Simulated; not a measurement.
# Si4Gd4Co2, PBE: a self-consistent calculation at fixed positions

Program: an electronic-structure code (development build), plane waves with its own PAW datasets. The cell is strained, with displaced atoms. It was generated, and needn't be a real material.

## Input

Lengths are in Å, energies in eV and positions fractional. Keys for the starting density, mixing and convergence are left out.

```yaml
crystal:
  lattice:
    - [-0.014317, 4.270028, -0.00994]
    - [5.294904, -2.153179, -0.047969]
    - [-0.299106, 2.157349, -8.75572]
  atoms:
    - { symbol: Si, position: [0.38591, 0.303876, 0.56372] }
    - { symbol: Si, position: [0.677703, 0.7657, 0.432328] }
    - { symbol: Gd, position: [0.150139, 0.271941, 0.909] }
    - { symbol: Gd, position: [0.829319, 0.72692, 0.098751] }
    - { symbol: Gd, position: [0.952349, 0.648685, 0.681224] }
    - { symbol: Gd, position: [0.016529, 0.331432, 0.354142] }
    - { symbol: Co, position: [0.318064, 0.900763, 0.388162] }
    - { symbol: Co, position: [0.729342, 0.082053, 0.626332] }
    - { symbol: Si, position: [0.528289, 0.868785, 0.856885] }
    - { symbol: Si, position: [0.535624, 0.145435, 0.163623] }
kpoints:
  mp_grid: { grid: [5, 4, 2], shift: [0.5, 0.5, 0.5] }
magnetization:
  spin_polarized: false
scf:
  occupations: { method: fermi_dirac }
  lower_state_search: "off"
hamiltonian:
  pseudopotentials: { kind: paw }
  xc: pbe
basis:
  ecutwfc: 420
```

## Result

- Free energy: -50102.1813 eV per cell, -5010.2181 eV per atom (its zero depends on the PAW datasets)
- Energy extrapolated to zero smearing: -50100.5815 eV per cell
- Valence electrons: 122
- k-points at the start of the run: 20
- Spin: not polarised

Electrons near each atom are the smooth valence density's integral over a sphere (radii in Å: Si 1.40, Gd 1.40, Co 1.39). The spheres may overlap, only waves up to 11 Å⁻¹ are summed, and the values aren't ionic charges.

| Atom | Electrons |
|---|---|
| Si 1 | 3.45 |
| Si 2 | 3.71 |
| Gd 3 | 15.89 |
| Gd 4 | 15.86 |
| Gd 5 | 15.98 |
| Gd 6 | 16.01 |
| Co 7 | 16.93 |
| Co 8 | 16.81 |
| Si 9 | 3.39 |
| Si 10 | 3.33 |

Long-wave Fourier components of the smooth valence density, as its integral over the cell times exp(-iG·r), in electrons:

| h k l | d, Å | Re | Im |
|---|---|---|---|
| 0 0 1 | 8.753 | -16.0 | 2.00 |
| 0 1 0 | 5.287 | 8.64 | 0.36 |
| 0 1 -1 | 4.573 | -16.8 | 1.79 |
| 0 1 1 | 4.479 | -6.20 | -0.07 |
| 0 0 2 | 4.377 | 1.21 | 2.40 |
| 1 -1 1 | 3.881 | 28.6 | -1.51 |
| 1 -1 0 | 3.859 | -9.93 | 5.65 |
| 1 0 0 | 3.857 | 24.5 | 5.74 |
| 1 0 1 | 3.850 | -5.28 | 3.57 |
| 0 1 -2 | 3.410 | -14.1 | -2.47 |
| 0 1 2 | 3.333 | 24.6 | -3.12 |
| 1 -1 2 | 3.302 | -7.43 | -1.55 |
| 1 0 -1 | 3.278 | 13.3 | -3.86 |
| 1 0 2 | 3.265 | 38.4 | -4.63 |

This state isn't known to be the ground state.
